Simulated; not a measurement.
# CsF6Nb, r2SCAN: a self-consistent calculation at fixed positions

Program: an electronic-structure code (development build), plane waves with its own PAW datasets. The cell is strained, with displaced atoms. It was generated, and needn't be a real material.

## Input

Lengths are in Å, energies in eV and positions fractional. Keys for the starting density, mixing and convergence are left out.

```yaml
crystal:
  lattice:
    - [3.914388, 2.353812, 2.683091]
    - [-3.984798, 2.364517, 2.77594]
    - [-0.025934, -4.671525, 2.690453]
  atoms:
    - { symbol: Cs, position: [0.998384, 0.999529, 0.00553] }
    - { symbol: F, position: [0.211664, 0.584443, 0.311267] }
    - { symbol: F, position: [0.312143, 0.205327, 0.584052] }
    - { symbol: F, position: [0.576845, 0.31436, 0.204639] }
    - { symbol: F, position: [0.802362, 0.417433, 0.689271] }
    - { symbol: F, position: [0.686609, 0.803553, 0.410109] }
    - { symbol: F, position: [0.413271, 0.685556, 0.783715] }
    - { symbol: Nb, position: [0.500346, 0.504916, 0.493635] }
kpoints:
  mp_grid: { grid: [4, 4, 4], shift: [0.0, 0.5, 0.0] }
magnetization:
  spin_polarized: false
scf:
  occupations: { method: gaussian, width: 0.1195 }
  lower_state_search: "off"
hamiltonian:
  pseudopotentials: { kind: paw }
  xc: r2scan
basis:
  ecutwfc: 500
```

## Result

- Free energy: -15117.8912 eV per cell, -1889.7364 eV per atom (its zero depends on the PAW datasets)
- Energy extrapolated to zero smearing: -15117.8912 eV per cell
- Valence electrons: 64
- k-points at the start of the run: 32
- Spin: not polarised

Electrons near each atom are the smooth valence density's integral over a sphere (radii in Å: Cs 1.40, F 0.96, Nb 1.40). The spheres may overlap, only waves up to 11 Å⁻¹ are summed, and the values aren't ionic charges.

| Atom | Electrons |
|---|---|
| Cs 1 | 6.68 |
| F 2 | 6.80 |
| F 3 | 6.73 |
| F 4 | 6.77 |
| F 5 | 6.75 |
| F 6 | 6.74 |
| F 7 | 6.77 |
| Nb 8 | 12.40 |

Long-wave Fourier components of the smooth valence density, as the integral over the cell of the density times exp(-iG·r), in electrons:

| h k l | d, Å | Re | Im |
|---|---|---|---|
| 0 1 0 | 5.331 | -16.2 | 0.24 |
| 0 0 1 | 5.293 | -16.6 | -0.62 |
| 1 0 0 | 5.217 | -16.5 | -0.44 |
| 0 1 -1 | 4.035 | 11.7 | -0.28 |
| 1 0 -1 | 4.026 | 12.3 | -0.48 |
| 1 -1 0 | 3.949 | 12.0 | 0.84 |
| 1 1 0 | 3.542 | 11.9 | 0.22 |
| 0 1 1 | 3.528 | 11.9 | -0.60 |
| 1 0 1 | 3.468 | 12.2 | 1.15 |
| 1 1 -1 | 3.241 | -9.04 | 0.82 |
| 1 -1 -1 | 3.186 | -8.30 | 0.18 |
| 1 -1 1 | 3.145 | -7.94 | -1.92 |
| 1 1 1 | 2.716 | 21.4 | -0.02 |
| 0 2 0 | 2.666 | -2.32 | 0.06 |

This state isn't known to be the ground state.
